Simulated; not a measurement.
# Fe2Ni4S8, a composed functional: a self-consistent calculation at fixed positions

Program: an electronic-structure code (development build), plane waves with its own PAW datasets. The cell is strained, with displaced atoms. It was generated, and needn't be a real material.

## Input

Lengths are in Å, energies in eV and positions fractional. Keys for the starting density, mixing and convergence are left out.

```yaml
crystal:
  lattice:
    - [0.089906, 4.862298, 4.760349]
    - [4.895189, 0.085561, 4.764694]
    - [4.913143, 4.884598, 0.067606]
  atoms:
    - { symbol: Fe, position: [0.121744, 0.125863, 0.129194] }
    - { symbol: Fe, position: [0.871972, 0.890782, 0.857719] }
    - { symbol: Ni, position: [0.495479, 0.490025, 0.497899] }
    - { symbol: Ni, position: [0.016631, 0.497763, 0.477118] }
    - { symbol: Ni, position: [0.506774, 0.502803, 0.991518] }
    - { symbol: Ni, position: [0.503261, 0.999913, 0.486444] }
    - { symbol: S, position: [0.257816, 0.251779, 0.261206] }
    - { symbol: S, position: [0.279634, 0.737485, 0.750416] }
    - { symbol: S, position: [0.256879, 0.248581, 0.734272] }
    - { symbol: S, position: [0.751309, 0.285714, 0.722746] }
    - { symbol: S, position: [0.719459, 0.267016, 0.256818] }
    - { symbol: S, position: [0.748153, 0.737006, 0.746705] }
    - { symbol: S, position: [0.252448, 0.731302, 0.259117] }
    - { symbol: S, position: [0.737351, 0.749414, 0.288643] }
kpoints:
  mp_grid: { grid: [3, 3, 3], shift: [0.0, 0.0, 0.5] }
magnetization:
  spin_polarized: false
scf:
  occupations: { method: fermi_dirac }
  lower_state_search: "off"
hamiltonian:
  pseudopotentials: { kind: paw }
  xc: { exchange: r2scan, correlation: pbe }
basis:
  ecutwfc: 500
```

## Result

- Free energy: -39601.1578 eV per cell, -2828.6541 eV per atom (its zero depends on the PAW datasets)
- Energy extrapolated to zero smearing: -39600.9972 eV per cell
- Valence electrons: 152
- k-points at the start of the run: 14
- Spin: not polarised

Electrons near each atom are the smooth valence density's integral over a sphere (radii in Å: Fe 1.40, Ni 1.38, S 1.32). The spheres may overlap, only waves up to 11 Å⁻¹ are summed, and the values aren't ionic charges.

| Atom | Electrons |
|---|---|
| Fe 1 | 15.99 |
| Fe 2 | 15.80 |
| Ni 3 | 17.86 |
| Ni 4 | 18.01 |
| Ni 5 | 17.91 |
| Ni 6 | 17.98 |
| S 7 | 5.50 |
| S 8 | 5.44 |
| S 9 | 5.46 |
| S 10 | 5.49 |
| S 11 | 5.50 |
| S 12 | 5.44 |
| S 13 | 5.51 |
| S 14 | 5.45 |

Long-wave Fourier components of the smooth valence density, as its integral over the cell times exp(-iG·r), in electrons:

| h k l | d, Å | Re | Im |
|---|---|---|---|
| 1 1 1 | 5.642 | 15.6 | -0.16 |
| 0 0 1 | 5.536 | -17.0 | -2.23 |
| 0 1 0 | 5.511 | -14.4 | -1.97 |
| 1 0 0 | 5.504 | -15.2 | -0.76 |
| 0 1 1 | 4.858 | -0.80 | 1.47 |
| 1 0 1 | 4.830 | -1.95 | 0.13 |
| 1 1 0 | 4.728 | 1.15 | 1.20 |
| 1 1 2 | 3.463 | -24.3 | -4.76 |
| 1 2 1 | 3.413 | -24.6 | 4.13 |
| 2 1 1 | 3.401 | -24.6 | 0.50 |
| 1 -1 0 | 3.388 | 24.5 | 2.28 |
| 1 0 -1 | 3.363 | 24.7 | 1.99 |
| 0 1 -1 | 3.357 | 24.1 | -0.58 |
| 1 2 2 | 2.954 | -41.1 | -2.14 |

This state isn't known to be the ground state.
